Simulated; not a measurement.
# HfAu, HSE06: a self-consistent calculation at fixed positions

Program: an electronic-structure code (development build), plane waves with its own PAW datasets. The cell is a known structure type with other elements put in, at an estimated volume. It was generated, and needn't be a real material.

## Input

Lengths are in Å, energies in eV and positions fractional. Keys for the starting density, mixing and convergence are left out.

```yaml
crystal:
  lattice:
    - [3.33773, 0.0, 0.0]
    - [0.0, 3.33773, 0.0]
    - [0.0, 0.0, 3.33773]
  atoms:
    - { symbol: Hf, position: [0.0, 0.0, 0.0] }
    - { symbol: Au, position: [0.5, 0.5, 0.5] }
kpoints:
  mp_grid: { grid: [3, 3, 3], shift: [0, 0, 0] }
magnetization:
  spin_polarized: false
scf:
  occupations: { method: fermi_dirac }
hamiltonian:
  pseudopotentials: { kind: paw }
  xc: hse06
basis:
  ecutwfc: 420
```

## Result

The hybrid ran on the mesh above. Its free energy and density were then corrected to a 5×5×5 mesh, by adding the change that a PBE run showed between the two meshes.

- Free energy: -28874.5652 eV per cell, -14437.2826 eV per atom (its zero depends on the PAW datasets)
- Valence electrons: 45
- k-points at the start of the run: 4
- Spin: not polarised

Electrons near each atom are the smooth valence density's integral over a sphere (radii in Å: Hf 1.40, Au 1.40). The spheres may overlap, only waves up to 11 Å⁻¹ are summed, and the values aren't ionic charges.

| Atom | Electrons |
|---|---|
| Hf 1 | 23.92 |
| Au 2 | 18.12 |

Long-wave Fourier components of the smooth valence density, as the integral over the cell of the density times exp(-iG·r), in electrons:

| h k l | d, Å | Re | Im |
|---|---|---|---|
| 0 0 1 | 3.338 | 5.71 | 0.00 |
| 0 1 0 | 3.338 | 5.71 | 0.00 |
| 1 0 0 | 3.338 | 5.71 | 0.00 |
| 0 1 1 | 2.360 | 23.3 | 0.00 |
| 0 1 -1 | 2.360 | 23.3 | 0.00 |
| 1 0 1 | 2.360 | 23.3 | 0.00 |
| 1 0 -1 | 2.360 | 23.3 | 0.00 |
| 1 1 0 | 2.360 | 23.3 | 0.00 |
| 1 -1 0 | 2.360 | 23.3 | 0.00 |
| 1 1 1 | 1.927 | 5.12 | 0.00 |
| 1 1 -1 | 1.927 | 5.12 | 0.00 |
| 1 -1 1 | 1.927 | 5.12 | 0.00 |
| 1 -1 -1 | 1.927 | 5.12 | 0.00 |
| 0 0 2 | 1.669 | 14.4 | 0.00 |

This state isn't known to be the ground state.
